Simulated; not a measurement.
# Na3Zr2S7, r2SCAN: a self-consistent calculation at fixed positions

Program: an electronic-structure code (development build), plane waves with its own PAW datasets. The cell is a known structure type with other elements put in, at an estimated volume. It was generated, and needn't be a real material.

## Input

Lengths are in Å, energies in eV and positions fractional. Keys for the starting density, mixing and convergence are left out.

```yaml
crystal:
  lattice:
    - [0.0, 4.776748, 0.0]
    - [4.776748, 0.0, 0.0]
    - [2.388374, 2.388374, -12.185807]
  atoms:
    - { symbol: Na, position: [0.0, 0.0, 0.0] }
    - { symbol: Na, position: [0.1818, 0.1818, 0.6364] }
    - { symbol: Na, position: [0.8182, 0.8182, 0.3636] }
    - { symbol: Zr, position: [0.40042, 0.40042, 0.19916] }
    - { symbol: Zr, position: [0.59958, 0.59958, 0.80084] }
    - { symbol: S, position: [0.9048, 0.4048, 0.1904] }
    - { symbol: S, position: [0.4048, 0.9048, 0.1904] }
    - { symbol: S, position: [0.0952, 0.5952, 0.8096] }
    - { symbol: S, position: [0.5952, 0.0952, 0.8096] }
    - { symbol: S, position: [0.3023, 0.3023, 0.3954] }
    - { symbol: S, position: [0.6977, 0.6977, 0.6046] }
    - { symbol: S, position: [0.5, 0.5, 0.0] }
kpoints:
  mp_grid: { grid: [4, 4, 2], shift: [0.0, 0.0, 0.0] }
magnetization:
  spin_polarized: false
scf:
  occupations: { method: fermi_dirac }
  lower_state_search: "off"
hamiltonian:
  pseudopotentials: { kind: paw }
  xc: r2scan
basis:
  ecutwfc: 500
```

## Result

- Free energy: -19209.0158 eV per cell, -1600.7513 eV per atom (its zero depends on the PAW datasets)
- Energy extrapolated to zero smearing: -19208.8446 eV per cell
- Valence electrons: 93
- k-points at the start of the run: 14
- Spin: not polarised

Electrons near each atom are the smooth valence density's integral over a sphere (radii in Å: Na 1.40, Zr 1.40, S 1.32). The spheres may overlap, only waves up to 11 Å⁻¹ are summed, and the values aren't ionic charges.

| Atom | Electrons |
|---|---|
| Na 1 | 8.10 |
| Na 2 | 8.13 |
| Na 3 | 8.13 |
| Zr 4 | 10.43 |
| Zr 5 | 10.43 |
| S 6 | 5.47 |
| S 7 | 5.47 |
| S 8 | 5.47 |
| S 9 | 5.47 |
| S 10 | 5.24 |
| S 11 | 5.24 |
| S 12 | 5.39 |

Long-wave Fourier components of the smooth valence density, as its integral over the cell times exp(-iG·r), in electrons:

| h k l | d, Å | Re | Im |
|---|---|---|---|
| 0 0 1 | 12.186 | 9.41 | 0.00 |
| 0 0 2 | 6.093 | -16.9 | 0.00 |
| 0 1 0 | 4.688 | -7.09 | 0.00 |
| 0 1 1 | 4.688 | -7.09 | 0.00 |
| 1 0 0 | 4.688 | -7.09 | 0.00 |
| 1 0 1 | 4.688 | -7.09 | 0.00 |
| 0 1 2 | 4.118 | 0.63 | 0.00 |
| 0 1 -1 | 4.118 | 0.63 | 0.00 |
| 1 0 2 | 4.118 | 0.63 | 0.00 |
| 1 0 -1 | 4.118 | 0.63 | 0.00 |
| 0 0 3 | 4.062 | -0.17 | 0.00 |
| 0 1 3 | 3.412 | 22.4 | 0.00 |
| 0 1 -2 | 3.412 | 22.4 | 0.00 |
| 1 0 3 | 3.412 | 22.4 | 0.00 |

This state isn't known to be the ground state.
